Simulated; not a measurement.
# BCu, r2SCAN: a self-consistent calculation at fixed positions

Program: an electronic-structure code (development build), plane waves with its own PAW datasets. The system is an isolated atom, molecule or cluster in a periodic box.

## Input

Lengths are in Å, energies in eV and positions fractional. Keys for the starting density, mixing and convergence are left out.

```yaml
crystal:
  lattice:
    - [11.716614, 0.0, 0.0]
    - [0.0, 10.296634, 0.0]
    - [0.0, 0.0, 11.550535]
  atoms:
    - { symbol: B, position: [0.392665268, 0.451585697, 0.403321054], spin: 1.0 }
    - { symbol: Cu, position: [0.607334732, 0.548414303, 0.596678946], spin: 1.0 }
kpoints:
  mp_grid: { grid: [1, 1, 1], shift: [0.0, 0.0, 0.0] }
magnetization:
  spin_polarized: true
scf:
  occupations: { method: fermi_dirac, width: 0.0493 }
hamiltonian:
  pseudopotentials: { kind: paw }
  xc: r2scan
basis:
  ecutwfc: 500
```

## Result

- Free energy: -6778.0488 eV per cell, -3389.0244 eV per atom (its zero depends on the PAW datasets)
- Energy extrapolated to zero smearing: -6778.0488 eV per cell
- Valence electrons: 22
- k-points at the start of the run: 1
- Spin: collinear
- Total spin moment of the cell: about 0.0 μB

Electrons near each atom are the smooth valence density's integral over a sphere (radii in Å: B 1.15, Cu 1.40). The spheres may overlap, only waves up to 11 Å⁻¹ are summed, and the values aren't ionic charges. The spin moments are the program's own, from other spheres that don't overlap.

| Atom | Electrons | Spin moment, μB |
|---|---|---|
| B 1 | 1.85 | 0.67 |
| Cu 2 | 17.92 | -0.47 |

Long-wave Fourier components of the smooth valence density, as its integral over the cell times exp(-iG·r), in electrons:

| h k l | d, Å | Re | Im |
|---|---|---|---|
| 1 0 0 | 11.717 | -16.7 | 9.94 |
| 0 0 1 | 11.550 | -17.6 | 9.08 |
| 0 1 0 | 10.297 | -20.3 | 4.74 |
| 1 0 1 | 8.226 | 5.94 | -15.1 |
| 1 0 -1 | 8.226 | 20.8 | -1.05 |
| 1 1 0 | 7.734 | 11.5 | -13.0 |
| 1 -1 0 | 7.734 | 19.3 | -5.64 |
| 0 1 1 | 7.686 | 12.7 | -12.4 |
| 0 1 -1 | 7.686 | 19.8 | 4.65 |
| 1 1 1 | 6.427 | 0.27 | 15.6 |
| 1 1 -1 | 6.427 | -18.8 | 5.57 |
| 1 -1 1 | 6.427 | -11.3 | 12.8 |
| 1 -1 -1 | 6.427 | -19.6 | -3.61 |
| 2 0 0 | 5.858 | 4.38 | -15.0 |

This state isn't known to be the ground state.
